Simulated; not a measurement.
# AuRh3B, PBE0: a self-consistent calculation at fixed positions

Program: an electronic-structure code (development build), plane waves with its own PAW datasets. The cell is a known structure type with other elements put in, then strained and with its atoms displaced. It was generated, and needn't be a real material.

## Input

Lengths are in Å, energies in eV and positions fractional. Keys for the starting density, mixing and convergence are left out.

```yaml
crystal:
  lattice:
    - [3.959576, 0.108759, 0.05178]
    - [0.108759, 4.07039, 0.14185]
    - [0.05178, 0.14185, 3.961444]
  atoms:
    - { symbol: Au, position: [0.011624, 0.008216, 0.007363] }
    - { symbol: Rh, position: [0.002627, 0.513011, 0.48893], spin: 1.0 }
    - { symbol: Rh, position: [0.507205, 0.972451, 0.513292], spin: 1.0 }
    - { symbol: Rh, position: [0.497379, 0.499782, 0.995716], spin: 1.0 }
    - { symbol: B, position: [0.491423, 0.499107, 0.521929] }
kpoints:
  mp_grid: { grid: [5, 5, 5], shift: [0, 0, 0] }
magnetization:
  spin_polarized: true
scf:
  occupations: { method: fermi_dirac, width: 0.0735 }
hamiltonian:
  pseudopotentials: { kind: paw }
  xc: pbe0
basis:
  ecutwfc: 420
```

## Result

- Free energy: -32517.3818 eV per cell, -6503.4764 eV per atom (its zero depends on the PAW datasets)
- Energy extrapolated to zero smearing: -32517.3782 eV per cell
- Valence electrons: 73
- k-points at the start of the run: 63
- Spin: collinear
- Total spin moment of the cell: about 2.7 μB

Electrons near each atom are the smooth valence density's integral over a sphere (radii in Å: Au 1.40, Rh 1.40, B 1.15). The spheres may overlap, only waves up to 11 Å⁻¹ are summed, and the values aren't ionic charges. The spin moments are the program's own, from other spheres that don't overlap.

| Atom | Electrons | Spin moment, μB |
|---|---|---|
| Au 1 | 18.01 | 0.18 |
| Rh 2 | 16.68 | 0.75 |
| Rh 3 | 16.63 | 0.70 |
| Rh 4 | 16.69 | 0.72 |
| B 5 | 4.06 | -0.06 |

Long-wave Fourier components of the smooth valence density, as its integral over the cell times exp(-iG·r), in electrons:

| h k l | d, Å | Re | Im |
|---|---|---|---|
| 0 1 0 | 4.058 | -0.71 | 2.56 |
| 1 0 0 | 3.954 | -0.55 | -0.99 |
| 0 0 1 | 3.953 | -0.46 | 0.15 |
| 0 1 1 | 2.936 | 2.32 | -2.73 |
| 1 1 0 | 2.910 | 2.35 | -1.49 |
| 1 0 1 | 2.829 | 2.06 | -3.73 |
| 1 0 -1 | 2.764 | 2.14 | 1.32 |
| 1 -1 0 | 2.760 | 2.37 | 1.53 |
| 0 1 -1 | 2.738 | 2.28 | -3.62 |
| 1 1 1 | 2.422 | 34.1 | -0.94 |
| 1 -1 -1 | 2.297 | 32.1 | -1.22 |
| 1 1 -1 | 2.272 | 31.4 | -0.56 |
| 1 -1 1 | 2.231 | 30.5 | -1.46 |
| 0 2 0 | 2.029 | 27.7 | 0.49 |

This state isn't known to be the ground state.
